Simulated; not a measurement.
# Sn8Fe4, PBE: a self-consistent calculation at fixed positions

Program: an electronic-structure code (development build), plane waves with its own PAW datasets. The cell is a slab in vacuum. It was generated, and needn't be a real material.

## Input

Lengths are in Å, energies in eV and positions fractional. Keys for the starting density, mixing and convergence are left out.

```yaml
crystal:
  lattice:
    - [5.406719, 0.0, 0.0]
    - [-2.690476, 4.679953, 0.0]
    - [0.0, 0.0, 25.54209911]
  atoms:
    - { symbol: Sn, position: [0.688149, 0.475379, 0.48118994] }
    - { symbol: Sn, position: [0.201248, 0.507368, 0.66721608] }
    - { symbol: Sn, position: [0.05896, 0.177125, 0.42324564] }
    - { symbol: Sn, position: [0.539708, 0.182139, 0.60063056] }
    - { symbol: Sn, position: [0.700462, 0.478978, 0.3663505] }
    - { symbol: Sn, position: [0.203726, 0.499692, 0.54989681] }
    - { symbol: Sn, position: [0.378842, 0.834306, 0.42386878] }
    - { symbol: Sn, position: [0.859808, 0.79784, 0.6039807] }
    - { symbol: Fe, position: [0.222286, 0.005463, 0.33449516] }
    - { symbol: Fe, position: [0.68424, 0.977943, 0.51357224] }
    - { symbol: Fe, position: [0.708216, 0.999873, 0.33278393] }
    - { symbol: Fe, position: [0.202307, 0.993375, 0.51348878] }
kpoints:
  mp_grid: { grid: [4, 4, 1], shift: [0.5, 0.0, 0.0] }
magnetization:
  spin_polarized: false
scf:
  occupations: { method: fermi_dirac }
  lower_state_search: "off"
hamiltonian:
  pseudopotentials: { kind: paw }
  xc: pbe
efield:
  axis: 3
  dipole_correction: true
  amplitude: -0.02
basis:
  ecutwfc: 420
```

## Result

- Free energy: -66108.4893 eV per cell, -5509.0408 eV per atom (its zero depends on the PAW datasets)
- Energy extrapolated to zero smearing: -66108.1642 eV per cell
- Valence electrons: 176
- k-points at the start of the run: 8
- Spin: not polarised

Electrons near each atom are the smooth valence density's integral over a sphere (radii in Å: Sn 1.40, Fe 1.40). The spheres may overlap, only waves up to 11 Å⁻¹ are summed, and the values aren't ionic charges.

| Atom | Electrons |
|---|---|
| Sn 1 | 12.27 |
| Sn 2 | 12.04 |
| Sn 3 | 12.24 |
| Sn 4 | 12.23 |
| Sn 5 | 12.22 |
| Sn 6 | 12.25 |
| Sn 7 | 12.28 |
| Sn 8 | 12.20 |
| Fe 9 | 15.32 |
| Fe 10 | 15.64 |
| Fe 11 | 15.27 |
| Fe 12 | 15.66 |

Long-wave Fourier components of the smooth valence density, as the integral over the cell of the density times exp(-iG·r), in electrons:

| h k l | d, Å | Re | Im |
|---|---|---|---|
| 0 0 1 | 25.542 | -138 | -16.7 |
| 0 0 2 | 12.771 | 54.1 | 15.1 |
| 0 0 3 | 8.514 | 10.3 | 4.36 |
| 0 0 4 | 6.386 | -19.1 | -23.6 |
| 0 0 5 | 5.108 | -10.0 | 24.7 |
| 1 0 0 | 4.687 | -5.08 | -1.54 |
| 0 1 0 | 4.680 | 29.8 | -0.50 |
| 1 -1 0 | 4.676 | -2.50 | -3.16 |
| 1 0 1 | 4.610 | 13.6 | 4.85 |
| 1 0 -1 | 4.610 | -4.14 | -4.25 |
| 0 1 1 | 4.603 | -25.9 | -24.6 |
| 0 1 -1 | 4.603 | -20.0 | 24.9 |
| 1 -1 1 | 4.600 | -7.68 | 1.73 |
| 1 -1 -1 | 4.600 | 10.1 | 5.94 |

This state isn't known to be the ground state. Spin polarisation was switched off, and a magnetic state may lie much lower.
